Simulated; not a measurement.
# Ca2Ir2O6, r2SCAN: a self-consistent calculation at fixed positions

Program: an electronic-structure code (development build), plane waves with its own PAW datasets. The cell matches entry 9010357 of the Crystallography Open Database, at 0.997 times its volume per atom.

## Input

Lengths are in Å, energies in eV and positions fractional. Keys for the starting density, mixing and convergence are left out.

```yaml
crystal:
  lattice:
    - [3.13322, 0.0, 0.0]
    - [1.56661, -4.936687, 0.0]
    - [0.0, 0.0, -7.291537]
  atoms:
    - { symbol: Ca, position: [0.25035, 0.4993, 0.75] }
    - { symbol: Ca, position: [0.74965, 0.5007, 0.25] }
    - { symbol: Ir, position: [0.0, 0.0, 0.0] }
    - { symbol: Ir, position: [0.0, 0.0, 0.5] }
    - { symbol: O, position: [0.92505, 0.1499, 0.75] }
    - { symbol: O, position: [0.07495, 0.8501, 0.25] }
    - { symbol: O, position: [0.62719, 0.74562, 0.94964] }
    - { symbol: O, position: [0.37281, 0.25438, 0.44964] }
    - { symbol: O, position: [0.37281, 0.25438, 0.05036] }
    - { symbol: O, position: [0.62719, 0.74562, 0.55036] }
kpoints:
  mp_grid: { grid: [6, 4, 3], shift: [0.0, 0.0, 0.5] }
magnetization:
  spin_polarized: false
scf:
  occupations: { method: fermi_dirac }
  lower_state_search: "off"
hamiltonian:
  pseudopotentials: { kind: paw }
  xc: r2scan
basis:
  ecutwfc: 500
```

## Result

- Free energy: -30955.6587 eV per cell, -3095.5659 eV per atom (its zero depends on the PAW datasets)
- Energy extrapolated to zero smearing: -30955.5708 eV per cell
- Valence electrons: 90
- k-points at the start of the run: 28
- Spin: not polarised

Electrons near each atom are the smooth valence density's integral over a sphere (radii in Å: Ca 1.40, Ir 1.40, O 0.95). The spheres may overlap, only waves up to 11 Å⁻¹ are summed, and the values aren't ionic charges.

| Atom | Electrons |
|---|---|
| Ca 1 | 8.61 |
| Ca 2 | 8.61 |
| Ir 3 | 16.47 |
| Ir 4 | 16.47 |
| O 5 | 5.80 |
| O 6 | 5.80 |
| O 7 | 5.74 |
| O 8 | 5.74 |
| O 9 | 5.74 |
| O 10 | 5.74 |

Long-wave Fourier components of the smooth valence density, as its integral over the cell times exp(-iG·r), in electrons:

| h k l | d, Å | Re | Im |
|---|---|---|---|
| 0 1 0 | 4.937 | 17.5 | 0.00 |
| 0 1 1 | 4.088 | 1.93 | 0.00 |
| 0 1 -1 | 4.088 | -1.93 | 0.00 |
| 0 0 2 | 3.646 | 16.0 | 0.00 |
| 1 0 0 | 2.986 | 15.0 | 0.00 |
| 1 1 0 | 2.986 | 15.0 | 0.00 |
| 0 1 2 | 2.933 | 24.5 | 0.00 |
| 0 1 -2 | 2.933 | 24.5 | 0.00 |
| 1 0 1 | 2.764 | 2.84 | 0.00 |
| 1 0 -1 | 2.764 | -2.84 | 0.00 |
| 1 1 1 | 2.764 | -2.84 | 0.00 |
| 1 1 -1 | 2.764 | 2.84 | 0.00 |
| 0 2 0 | 2.468 | 7.20 | 0.00 |
| 0 2 1 | 2.338 | 6.99 | 0.00 |

This state isn't known to be the ground state.
